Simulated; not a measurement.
# LaBi2O4I, a composed functional: a self-consistent calculation at fixed positions

Program: an electronic-structure code (development build), plane waves with its own PAW datasets. The cell is strained, with displaced atoms. It was generated, and needn't be a real material.

## Input

Lengths are in Å, energies in eV and positions fractional. Keys for the starting density, mixing and convergence are left out.

```yaml
crystal:
  lattice:
    - [4.100452, 0.061727, 0.025569]
    - [0.061727, 4.01922, -0.037909]
    - [0.061708, -0.09149, 9.821153]
  atoms:
    - { symbol: La, position: [0.949924, 0.996176, 0.020547] }
    - { symbol: Bi, position: [0.512737, 0.533487, 0.737614] }
    - { symbol: Bi, position: [0.515774, 0.503978, 0.287116] }
    - { symbol: O, position: [0.468759, 0.036352, 0.83736] }
    - { symbol: O, position: [0.007929, 0.514169, 0.845591] }
    - { symbol: O, position: [0.491814, 0.023924, 0.138139] }
    - { symbol: O, position: [0.997967, 0.51161, 0.152805] }
    - { symbol: I, position: [0.995688, 0.971688, 0.507062] }
kpoints:
  mp_grid: { grid: [5, 5, 2], shift: [0.5, 0.0, 0.5] }
magnetization:
  spin_polarized: false
scf:
  occupations: { method: fermi_dirac, width: 0.042 }
  lower_state_search: "off"
hamiltonian:
  pseudopotentials: { kind: paw }
  xc:
    exchange: { pbe: { weight: 1.0, kappa: 0.919, mu: 0.1799 } }
    correlation: pbe
basis:
  ecutwfc: 420
```

## Result

- Free energy: -40611.5320 eV per cell, -5076.4415 eV per atom (its zero depends on the PAW datasets)
- Energy extrapolated to zero smearing: -40611.5320 eV per cell
- Valence electrons: 82
- k-points at the start of the run: 25
- Spin: not polarised

Electrons near each atom are the smooth valence density's integral over a sphere (radii in Å: La 1.40, Bi 1.40, O 0.95, I 1.40). The spheres may overlap, only waves up to 11 Å⁻¹ are summed, and the values aren't ionic charges.

| Atom | Electrons |
|---|---|
| La 1 | 8.31 |
| Bi 2 | 12.69 |
| Bi 3 | 12.49 |
| O 4 | 5.61 |
| O 5 | 5.59 |
| O 6 | 5.63 |
| O 7 | 5.61 |
| I 8 | 15.09 |

Long-wave Fourier components of the smooth valence density, as the integral over the cell of the density times exp(-iG·r), in electrons:

| h k l | d, Å | Re | Im |
|---|---|---|---|
| 0 0 1 | 9.819 | 3.01 | 0.44 |
| 0 0 2 | 4.910 | -7.88 | -0.29 |
| 1 0 0 | 4.099 | -1.51 | 2.56 |
| 0 1 0 | 4.017 | -1.54 | 3.56 |
| 1 0 1 | 3.800 | -2.44 | -0.48 |
| 1 0 -1 | 3.765 | -4.97 | 1.12 |
| 0 1 -1 | 3.743 | -1.63 | -2.97 |
| 0 1 1 | 3.694 | -4.57 | -2.70 |
| 0 0 3 | 3.273 | -17.1 | -4.38 |
| 1 0 2 | 3.167 | 30.6 | -3.08 |
| 0 1 -2 | 3.139 | 29.6 | 5.25 |
| 1 0 -2 | 3.127 | 28.3 | 4.52 |
| 0 1 2 | 3.080 | 30.1 | -4.35 |
| 1 1 0 | 2.914 | 10.4 | 1.65 |

This state isn't known to be the ground state.
